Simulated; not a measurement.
# O6La2Mo, PBE: a self-consistent calculation at fixed positions

Program: an electronic-structure code (development build), plane waves with its own PAW datasets. The cell is strained, with displaced atoms. It was generated, and needn't be a real material.

## Input

Lengths are in Å, energies in eV and positions fractional. Keys for the starting density, mixing and convergence are left out.

```yaml
crystal:
  lattice:
    - [-0.008067, 4.055268, 0.002473]
    - [4.02545, -0.008067, -0.007085]
    - [2.022544, 2.018765, -7.869512]
  atoms:
    - { symbol: O, position: [0.30136, 0.304762, 0.88008] }
    - { symbol: O, position: [0.682581, 0.191136, 0.118951] }
    - { symbol: O, position: [0.819437, 0.808684, 0.871282] }
    - { symbol: O, position: [0.191385, 0.689074, 0.118405] }
    - { symbol: O, position: [0.744823, 0.252837, 0.502926] }
    - { symbol: O, position: [0.248447, 0.745399, 0.503058] }
    - { symbol: La, position: [0.161933, 0.177125, 0.654218] }
    - { symbol: La, position: [0.828787, 0.822818, 0.347574] }
    - { symbol: Mo, position: [0.504118, 0.502413, 0.995309] }
kpoints:
  mp_grid: { grid: [5, 5, 3], shift: [0.5, 0.5, 0.5] }
magnetization:
  spin_polarized: false
scf:
  occupations: { method: fermi_dirac }
  lower_state_search: "off"
hamiltonian:
  pseudopotentials: { kind: paw }
  xc: pbe
basis:
  ecutwfc: 420
```

## Result

- Free energy: -20870.2168 eV per cell, -2318.9130 eV per atom (its zero depends on the PAW datasets)
- Energy extrapolated to zero smearing: -20870.2168 eV per cell
- Valence electrons: 72
- k-points at the start of the run: 38
- Spin: not polarised

Electrons near each atom are the smooth valence density's integral over a sphere (radii in Å: O 0.95, La 1.40, Mo 1.40). The spheres may overlap, only waves up to 11 Å⁻¹ are summed, and the values aren't ionic charges.

| Atom | Electrons |
|---|---|
| O 1 | 5.84 |
| O 2 | 5.85 |
| O 3 | 5.87 |
| O 4 | 5.83 |
| O 5 | 5.74 |
| O 6 | 5.74 |
| La 7 | 8.51 |
| La 8 | 8.42 |
| Mo 9 | 15.07 |

Long-wave Fourier components of the smooth valence density, as its integral over the cell times exp(-iG·r), in electrons:

| h k l | d, Å | Re | Im |
|---|---|---|---|
| 0 0 1 | 7.867 | 6.95 | 0.96 |
| 0 0 2 | 3.934 | 16.8 | 0.20 |
| 1 0 0 | 3.928 | -3.28 | 0.05 |
| 1 0 1 | 3.926 | -4.19 | 0.30 |
| 0 1 1 | 3.903 | -3.62 | -0.18 |
| 0 1 0 | 3.897 | -4.32 | 0.06 |
| 1 0 -1 | 3.210 | -16.8 | -0.85 |
| 1 0 2 | 3.206 | -17.2 | -0.21 |
| 0 1 2 | 3.199 | -17.4 | -0.54 |
| 0 1 -1 | 3.188 | -16.6 | -0.07 |
| 1 -1 0 | 2.863 | 5.83 | -0.37 |
| 1 1 1 | 2.851 | 5.78 | -0.13 |
| 1 -1 -1 | 2.693 | 11.5 | -12.0 |
| 1 -1 1 | 2.687 | 10.8 | 11.4 |

This state isn't known to be the ground state.
